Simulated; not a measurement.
# Tl12Nd, a composed functional: a self-consistent calculation at fixed positions

Program: an electronic-structure code (development build), plane waves with its own PAW datasets. The cell is a crystal's, with a point defect. It was generated, and needn't be a real material.

## Input

Lengths are in Å, energies in eV and positions fractional. Keys for the starting density, mixing and convergence are left out.

```yaml
crystal:
  lattice:
    - [-0.006101, -0.08748, 6.466514]
    - [5.600293, -5.582148, 3.302909]
    - [5.540412, 5.516166, -3.313352]
  atoms:
    - { symbol: Tl, position: [0.983932, 0.370671, 0.351725] }
    - { symbol: Tl, position: [0.358235, 0.648866, 0.34413] }
    - { symbol: Tl, position: [0.956228, 0.665356, 0.635396] }
    - { symbol: Tl, position: [0.659197, 0.341826, 0.650369] }
    - { symbol: Tl, position: [0.507623, 0.793001, 0.777444] }
    - { symbol: Nd, position: [0.287591, 0.236512, 0.77526] }
    - { symbol: Tl, position: [0.50553, 0.216499, 0.193257] }
    - { symbol: Tl, position: [0.67924, 0.80448, 0.179833] }
    - { symbol: Tl, position: [0.467285, 0.052881, 0.501585] }
    - { symbol: Tl, position: [0.508497, 0.511138, 0.986378] }
    - { symbol: Tl, position: [0.016392, 0.983426, 0.512919] }
    - { symbol: Tl, position: [0.041811, 0.490597, 0.024163] }
    - { symbol: Tl, position: [0.970186, 0.994896, 0.982292] }
kpoints:
  mp_grid: { grid: [3, 3, 3], shift: [0.0, 0.5, 0.5] }
magnetization:
  spin_polarized: false
scf:
  occupations: { method: cold, width: 0.0125 }
  lower_state_search: "off"
hamiltonian:
  pseudopotentials: { kind: paw }
  xc:
    exchange: { pbe: { weight: 1.0, kappa: 0.572, mu: 0.1469 } }
    correlation: pbe
basis:
  ecutwfc: 420
```

## Result

- Free energy: -143026.3859 eV per cell, -11002.0297 eV per atom (its zero depends on the PAW datasets)
- Energy extrapolated to zero smearing: -143026.3854 eV per cell
- Valence electrons: 170
- k-points at the start of the run: 14
- Spin: not polarised

Electrons near each atom are the smooth valence density's integral over a sphere (radii in Å: Tl 1.40, Nd 1.40). The spheres may overlap, only waves up to 11 Å⁻¹ are summed, and the values aren't ionic charges.

| Atom | Electrons |
|---|---|
| Tl 1 | 11.23 |
| Tl 2 | 11.21 |
| Tl 3 | 11.22 |
| Tl 4 | 11.25 |
| Tl 5 | 11.27 |
| Nd 6 | 11.54 |
| Tl 7 | 11.28 |
| Tl 8 | 11.25 |
| Tl 9 | 11.32 |
| Tl 10 | 11.30 |
| Tl 11 | 11.28 |
| Tl 12 | 11.32 |
| Tl 13 | 11.14 |

Long-wave Fourier components of the smooth valence density, as its integral over the cell times exp(-iG·r), in electrons:

| h k l | d, Å | Re | Im |
|---|---|---|---|
| 0 1 0 | 7.877 | -5.77 | -2.25 |
| 0 0 1 | 7.784 | -3.59 | 2.82 |
| 1 1 -1 | 5.642 | -4.89 | 2.90 |
| 1 0 -1 | 5.597 | -6.98 | 1.86 |
| 1 1 0 | 5.586 | -8.79 | 3.82 |
| 0 1 1 | 5.570 | -12.4 | 6.05 |
| 1 0 0 | 5.510 | -9.66 | 1.10 |
| 0 1 -1 | 5.504 | -14.1 | -0.97 |
| 1 2 -1 | 3.980 | 2.30 | -4.84 |
| 1 2 0 | 3.972 | 10.3 | 6.05 |
| 1 1 -2 | 3.959 | 1.75 | -4.22 |
| 1 0 -2 | 3.955 | 4.73 | -1.95 |
| 0 2 0 | 3.938 | -0.05 | 2.63 |
| 1 -1 -1 | 3.932 | 2.84 | 4.65 |

This state isn't known to be the ground state.
